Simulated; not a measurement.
# Np2O4, PBE +U: a self-consistent calculation at fixed positions

Program: an electronic-structure code (development build), plane waves with its own PAW datasets. The cell is a known structure type with other elements put in, at an estimated volume. It was generated, and needn't be a real material.

## Input

Lengths are in Å, energies in eV and positions fractional. Keys for the starting density, mixing and convergence are left out.

```yaml
crystal:
  lattice:
    - [2.72426461, 2.72426461, 0.0]
    - [-2.72426461, 2.72426461, 0.0]
    - [0.0, 0.0, 5.44852921]
  atoms:
    - { symbol: Np, position: [0.0, 0.0, 0.0], spin: 3.0 }
    - { symbol: Np, position: [0.5, 0.5, 0.5], spin: 3.0 }
    - { symbol: O, position: [0.5, 0.0, 0.25] }
    - { symbol: O, position: [0.0, 0.5, 0.75] }
    - { symbol: O, position: [0.5, 0.0, 0.75] }
    - { symbol: O, position: [0.0, 0.5, 0.25] }
kpoints:
  mp_grid: { grid: [5, 5, 4], shift: [0.5, 0.5, 0.0] }
magnetization:
  spin_polarized: true
scf:
  occupations: { method: fermi_dirac, width: 0.0467 }
hamiltonian:
  pseudopotentials: { kind: paw }
  xc: pbe
  hubbard:
    sites: [{ species: Np, l: f, u_eff: 4.29 }]
    projectors: all-electron-ortho-atomic
basis:
  ecutwfc: 420
```

## Result

- Free energy: -31404.5381 eV per cell, -5234.0897 eV per atom (its zero depends on the PAW datasets)
- Energy extrapolated to zero smearing: -31404.5381 eV per cell
- Valence electrons: 54
- k-points at the start of the run: 51 (the crystal's symmetry wasn't imposed)
- Spin: collinear
- Total spin moment of the cell: about 6.0 μB

Electrons near each atom are the smooth valence density's integral over a sphere (radii in Å: Np 1.40, O 0.95). The spheres may overlap, only waves up to 11 Å⁻¹ are summed, and the values aren't ionic charges. The spin moments are the program's own, from other spheres that don't overlap.

| Atom | Electrons | Spin moment, μB |
|---|---|---|
| Np 1 | 12.02 | 2.70 |
| Np 2 | 12.02 | 2.70 |
| O 3 | 5.75 | -0.03 |
| O 4 | 5.75 | -0.03 |
| O 5 | 5.75 | -0.03 |
| O 6 | 5.75 | -0.03 |

Long-wave Fourier components of the smooth valence density, as the integral over the cell of the density times exp(-iG·r), in electrons:

| h k l | d, Å | Re | Im |
|---|---|---|---|
| 0 1 1 | 3.146 | 13.9 | 0.00 |
| 0 1 -1 | 3.146 | 13.9 | 0.00 |
| 1 0 1 | 3.146 | 13.9 | 0.00 |
| 1 0 -1 | 3.146 | 13.9 | 0.00 |
| 1 1 0 | 2.724 | -5.91 | 0.00 |
| 1 -1 0 | 2.724 | -5.91 | 0.00 |
| 0 0 2 | 2.724 | -5.91 | 0.00 |
| 0 2 0 | 1.926 | 16.6 | 0.00 |
| 2 0 0 | 1.926 | 16.6 | 0.00 |
| 1 1 2 | 1.926 | 16.6 | 0.00 |
| 1 1 -2 | 1.926 | 16.6 | 0.00 |
| 1 -1 2 | 1.926 | 16.6 | 0.00 |
| 1 -1 -2 | 1.926 | 16.6 | 0.00 |
| 1 2 1 | 1.643 | 2.74 | 0.00 |

This state isn't known to be the ground state. An open f shell has many self-consistent states, and a run often ends in a higher one.
